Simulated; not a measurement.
# Cl4Cd2, r2SCAN: a self-consistent calculation at fixed positions

Program: an electronic-structure code (development build), plane waves with its own PAW datasets. The cell is a crystal's, with a point defect. It was generated, and needn't be a real material.

## Input

Lengths are in Å, energies in eV and positions fractional. Keys for the starting density, mixing and convergence are left out.

```yaml
crystal:
  lattice:
    - [5.673992, 3.306688, -0.028186]
    - [-1.891776, 3.307459, 0.007808]
    - [-1.918759, 1.100537, 5.821046]
  atoms:
    - { symbol: Cl, position: [0.99596, 0.936467, 0.032669] }
    - { symbol: Cd, position: [0.531501, 0.479166, 0.009721] }
    - { symbol: Cl, position: [0.146198, 0.61411, 0.744527] }
    - { symbol: Cd, position: [0.631351, 0.121868, 0.75004] }
    - { symbol: Cl, position: [0.396414, 0.902009, 0.268814] }
    - { symbol: Cl, position: [0.855957, 0.374294, 0.271505] }
kpoints:
  mp_grid: { grid: [3, 5, 3], shift: [0.0, 0.0, 0.5] }
magnetization:
  spin_polarized: false
scf:
  occupations: { method: fermi_dirac }
  lower_state_search: "off"
hamiltonian:
  pseudopotentials: { kind: paw }
  xc: r2scan
basis:
  ecutwfc: 500
```

## Result

- Free energy: -20871.4305 eV per cell, -3478.5718 eV per atom (its zero depends on the PAW datasets)
- Energy extrapolated to zero smearing: -20871.3342 eV per cell
- Valence electrons: 68
- k-points at the start of the run: 23
- Spin: not polarised

Electrons near each atom are the smooth valence density's integral over a sphere (radii in Å: Cl 1.28, Cd 1.40). The spheres may overlap, only waves up to 11 Å⁻¹ are summed, and the values aren't ionic charges.

| Atom | Electrons |
|---|---|
| Cl 1 | 6.08 |
| Cd 2 | 18.80 |
| Cl 3 | 6.08 |
| Cd 4 | 18.64 |
| Cl 5 | 6.18 |
| Cl 6 | 6.17 |

Long-wave Fourier components of the smooth valence density, as the integral over the cell of the density times exp(-iG·r), in electrons:

| h k l | d, Å | Re | Im |
|---|---|---|---|
| 1 0 0 | 6.443 | -21.2 | 13.1 |
| 0 0 1 | 5.812 | 21.6 | 9.60 |
| 1 0 -1 | 4.802 | -4.47 | 10.6 |
| 1 0 1 | 3.953 | -17.3 | -3.59 |
| 0 1 1 | 3.625 | -3.60 | 6.66 |
| 0 1 0 | 3.616 | -2.81 | -8.29 |
| 1 1 0 | 3.250 | 17.4 | 11.0 |
| 1 -1 -1 | 3.232 | 20.5 | 5.87 |
| 2 0 0 | 3.222 | 14.7 | -15.6 |
| 1 1 1 | 3.091 | -7.18 | 1.05 |
| 2 0 -1 | 3.081 | -7.68 | -2.32 |
| 1 -1 0 | 3.065 | -8.02 | -4.63 |
| 0 0 2 | 2.906 | -6.85 | -1.20 |
| 1 0 -2 | 2.865 | -1.93 | -4.80 |

This state isn't known to be the ground state.
